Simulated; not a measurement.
# S4Tl3Ta, r2SCAN0: a self-consistent calculation at fixed positions

Program: an electronic-structure code (development build), plane waves with its own PAW datasets. The cell matches entry 2310548 of the Crystallography Open Database, at 1.043 times its volume per atom.

## Input

Lengths are in Å, energies in eV and positions fractional. Keys for the starting density, mixing and convergence are left out.

```yaml
crystal:
  lattice:
    - [-3.889382, 3.889382, 3.889382]
    - [3.889382, -3.889382, 3.889382]
    - [3.889382, 3.889382, -3.889382]
  atoms:
    - { symbol: S, position: [0.36, 0.36, 0.36] }
    - { symbol: S, position: [0.64, 0.0, 0.0] }
    - { symbol: S, position: [0.0, 0.0, 0.64] }
    - { symbol: S, position: [0.0, 0.64, 0.0] }
    - { symbol: Tl, position: [0.0, 0.5, 0.5] }
    - { symbol: Tl, position: [0.5, 0.0, 0.5] }
    - { symbol: Tl, position: [0.5, 0.5, 0.0] }
    - { symbol: Ta, position: [0.0, 0.0, 0.0] }
kpoints:
  mp_grid: { grid: [2, 2, 2], shift: [0, 0, 0] }
magnetization:
  spin_polarized: false
scf:
  occupations: { method: fermi_dirac }
hamiltonian:
  pseudopotentials: { kind: paw }
  xc: r2scan0
basis:
  ecutwfc: 500
```

## Result

The hybrid ran on the mesh above. Its free energy and density were then corrected to a 3×3×3 mesh, by adding the change that an r2SCAN run showed between the two meshes.

- Free energy: -47935.7679 eV per cell, -5991.9710 eV per atom (its zero depends on the PAW datasets)
- Valence electrons: 76
- k-points at the start of the run: 3
- Spin: not polarised

Electrons near each atom are the smooth valence density's integral over a sphere (radii in Å: S 1.32, Tl 1.40, Ta 1.40). The spheres may overlap, only waves up to 11 Å⁻¹ are summed, and the values aren't ionic charges.

| Atom | Electrons |
|---|---|
| S 1 | 5.27 |
| S 2 | 5.27 |
| S 3 | 5.27 |
| S 4 | 5.27 |
| Tl 5 | 11.14 |
| Tl 6 | 11.14 |
| Tl 7 | 11.14 |
| Ta 8 | 10.94 |

Long-wave Fourier components of the smooth valence density, as its integral over the cell times exp(-iG·r), in electrons:

| h k l | d, Å | Re | Im |
|---|---|---|---|
| 0 0 1 | 5.500 | 3.18 | 0.00 |
| 0 1 0 | 5.500 | 3.18 | 0.00 |
| 0 1 -1 | 5.500 | 3.18 | 0.00 |
| 1 0 0 | 5.500 | 3.18 | 0.00 |
| 1 0 -1 | 5.500 | 3.18 | 0.00 |
| 1 -1 0 | 5.500 | 3.18 | 0.00 |
| 1 1 -1 | 3.889 | 24.7 | 0.00 |
| 1 -1 1 | 3.889 | 24.7 | 0.00 |
| 1 -1 -1 | 3.889 | 24.7 | 0.00 |
| 0 1 1 | 3.176 | -1.96 | 7.40 |
| 0 1 -2 | 3.176 | -1.96 | 7.40 |
| 1 0 1 | 3.176 | -1.96 | 7.40 |
| 1 0 -2 | 3.176 | -1.96 | 7.40 |
| 1 -2 0 | 3.176 | -1.96 | 7.40 |

This state isn't known to be the ground state.
